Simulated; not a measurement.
# Co2C2O6, PBE +U: a self-consistent calculation at fixed positions

Program: an electronic-structure code (development build), plane waves with its own PAW datasets. The cell is strained, with displaced atoms. It was generated, and needn't be a real material. It carries a charge of -1 e.

## Input

Lengths are in Å, energies in eV and positions fractional. Keys for the starting density, mixing and convergence are left out.

```yaml
crystal:
  lattice:
    - [4.716595, 0.093189, -0.003886]
    - [-2.277593, 4.081161, -0.157236]
    - [-0.057961, -2.948486, 5.195614]
  atoms:
    - { symbol: Co, position: [0.990849, 0.024828, 0.030578], spin: 3.0 }
    - { symbol: Co, position: [0.488351, 0.98235, 0.503716], spin: 3.0 }
    - { symbol: C, position: [0.230928, 0.474489, 0.730277] }
    - { symbol: C, position: [0.732166, 0.509884, 0.269132] }
    - { symbol: O, position: [0.966107, 0.226629, 0.754511] }
    - { symbol: O, position: [0.528484, 0.525252, 0.764283] }
    - { symbol: O, position: [0.226986, 0.782994, 0.758806] }
    - { symbol: O, position: [0.019401, 0.780592, 0.251931] }
    - { symbol: O, position: [0.453414, 0.473644, 0.234095] }
    - { symbol: O, position: [0.744756, 0.253785, 0.263332] }
kpoints:
  mp_grid: { grid: [5, 5, 4], shift: [0.0, 0.5, 0.5] }
magnetization:
  spin_polarized: true
scf:
  occupations: { method: fermi_dirac }
hamiltonian:
  pseudopotentials: { kind: paw }
  xc: pbe
  hubbard:
    projectors: all-electron-ortho-atomic
    sites: [{ species: Co, l: d, u_eff: 1.65 }]
total_charge: -1
basis:
  ecutwfc: 420
```

## Result

- Free energy: -14143.9558 eV per cell, -1414.3956 eV per atom (its zero depends on the PAW datasets)
- Energy extrapolated to zero smearing: -14143.8955 eV per cell
- Valence electrons: 79
- k-points at the start of the run: 50
- Spin: collinear
- Total spin moment of the cell: about 5.0 μB

Electrons near each atom are the smooth valence density's integral over a sphere (radii in Å: Co 1.39, C 1.06, O 0.95). The spheres may overlap, only waves up to 11 Å⁻¹ are summed, and the values aren't ionic charges. The spin moments are the program's own, from other spheres that don't overlap.

| Atom | Electrons | Spin moment, μB |
|---|---|---|
| Co 1 | 16.57 | 2.15 |
| Co 2 | 16.37 | 2.16 |
| C 3 | 5.50 | 0.01 |
| C 4 | 6.13 | 0.00 |
| O 5 | 5.94 | 0.04 |
| O 6 | 5.96 | 0.04 |
| O 7 | 5.85 | 0.05 |
| O 8 | 5.85 | 0.06 |
| O 9 | 6.09 | 0.04 |
| O 10 | 6.11 | 0.04 |

Long-wave Fourier components of the smooth valence density, as the integral over the cell of the density times exp(-iG·r), in electrons:

| h k l | d, Å | Re | Im |
|---|---|---|---|
| 0 0 1 | 5.078 | -0.05 | -2.47 |
| 0 1 -1 | 4.053 | 0.94 | -1.82 |
| 1 0 0 | 3.976 | 0.78 | -0.30 |
| 1 -1 0 | 3.854 | 0.45 | 1.96 |
| 1 0 -1 | 3.713 | 15.4 | 2.79 |
| 1 -1 1 | 3.615 | 15.8 | -1.05 |
| 0 1 0 | 3.510 | 14.9 | -0.95 |
| 0 1 -2 | 2.909 | 34.1 | 4.82 |
| 1 0 1 | 2.757 | 31.8 | -0.64 |
| 1 -1 -1 | 2.715 | 33.7 | 5.20 |
| 0 0 2 | 2.539 | -4.54 | -3.55 |
| 1 0 -2 | 2.505 | -0.31 | 3.22 |
| 1 -1 2 | 2.475 | 0.29 | -0.93 |
| 1 1 -1 | 2.413 | 15.1 | 3.43 |

This state isn't known to be the ground state.
